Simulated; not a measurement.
# Cs2Cu2S7Se, PBE: a self-consistent calculation at fixed positions

Program: an electronic-structure code (development build), plane waves with its own PAW datasets. The cell is a crystal's, with a point defect. It was generated, and needn't be a real material.

## Input

Lengths are in Å, energies in eV and positions fractional. Keys for the starting density, mixing and convergence are left out.

```yaml
crystal:
  lattice:
    - [5.500687, -0.032376, 0.07107]
    - [-2.589472, 6.8544, 0.03804]
    - [-0.992197, -2.880087, 8.313814]
  atoms:
    - { symbol: Cs, position: [0.363402, 0.623999, 0.266425] }
    - { symbol: Cs, position: [0.640794, 0.369595, 0.762769] }
    - { symbol: Cu, position: [0.248795, 0.006575, 0.018759] }
    - { symbol: Cu, position: [0.757856, 0.995928, 0.98114] }
    - { symbol: S, position: [0.028968, 0.087451, 0.796856] }
    - { symbol: S, position: [0.988798, 0.930915, 0.1843] }
    - { symbol: S, position: [0.656572, 0.250152, 0.13309] }
    - { symbol: Se, position: [0.321856, 0.710369, 0.866958] }
    - { symbol: S, position: [0.084946, 0.193115, 0.385556] }
    - { symbol: S, position: [0.915186, 0.827428, 0.633658] }
    - { symbol: S, position: [0.708275, 0.24524, 0.348231] }
    - { symbol: S, position: [0.275173, 0.760793, 0.64846] }
kpoints:
  mp_grid: { grid: [4, 3, 2], shift: [0.5, 0.5, 0.0] }
magnetization:
  spin_polarized: false
scf:
  occupations: { method: fermi_dirac }
  lower_state_search: "off"
hamiltonian:
  pseudopotentials: { kind: paw }
  xc: pbe
basis:
  ecutwfc: 420
```

## Result

- Free energy: -36379.2011 eV per cell, -3031.6001 eV per atom (its zero depends on the PAW datasets)
- Energy extrapolated to zero smearing: -36379.1953 eV per cell
- Valence electrons: 114
- k-points at the start of the run: 12
- Spin: not polarised

Electrons near each atom are the smooth valence density's integral over a sphere (radii in Å: Cs 1.40, Cu 1.40, S 1.32, Se 1.40). The spheres may overlap, only waves up to 11 Å⁻¹ are summed, and the values aren't ionic charges.

| Atom | Electrons |
|---|---|
| Cs 1 | 6.69 |
| Cs 2 | 6.69 |
| Cu 3 | 18.87 |
| Cu 4 | 18.75 |
| S 5 | 5.66 |
| S 6 | 5.50 |
| S 7 | 5.77 |
| Se 8 | 15.35 |
| S 9 | 5.34 |
| S 10 | 5.62 |
| S 11 | 5.60 |
| S 12 | 5.51 |

Long-wave Fourier components of the smooth valence density, as its integral over the cell times exp(-iG·r), in electrons:

| h k l | d, Å | Re | Im |
|---|---|---|---|
| 0 0 1 | 8.356 | 39.6 | 7.82 |
| 0 1 0 | 6.485 | 35.9 | 7.81 |
| 0 1 -1 | 6.157 | 47.2 | 7.29 |
| 1 -1 0 | 5.069 | -6.36 | 6.23 |
| 1 0 0 | 5.018 | -0.24 | -9.12 |
| 1 0 -1 | 4.772 | -9.76 | -3.11 |
| 0 1 1 | 4.480 | 17.7 | 3.60 |
| 1 -1 1 | 4.401 | -6.64 | -1.78 |
| 1 -1 -1 | 4.270 | -1.90 | 7.43 |
| 0 0 2 | 4.178 | 12.2 | 9.97 |
| 0 1 -2 | 4.166 | 33.6 | 4.71 |
| 1 0 1 | 3.948 | -1.20 | -6.37 |
| 1 0 -2 | 3.609 | -1.81 | 5.69 |
| 1 1 -1 | 3.524 | 7.69 | -7.09 |

This state isn't known to be the ground state.
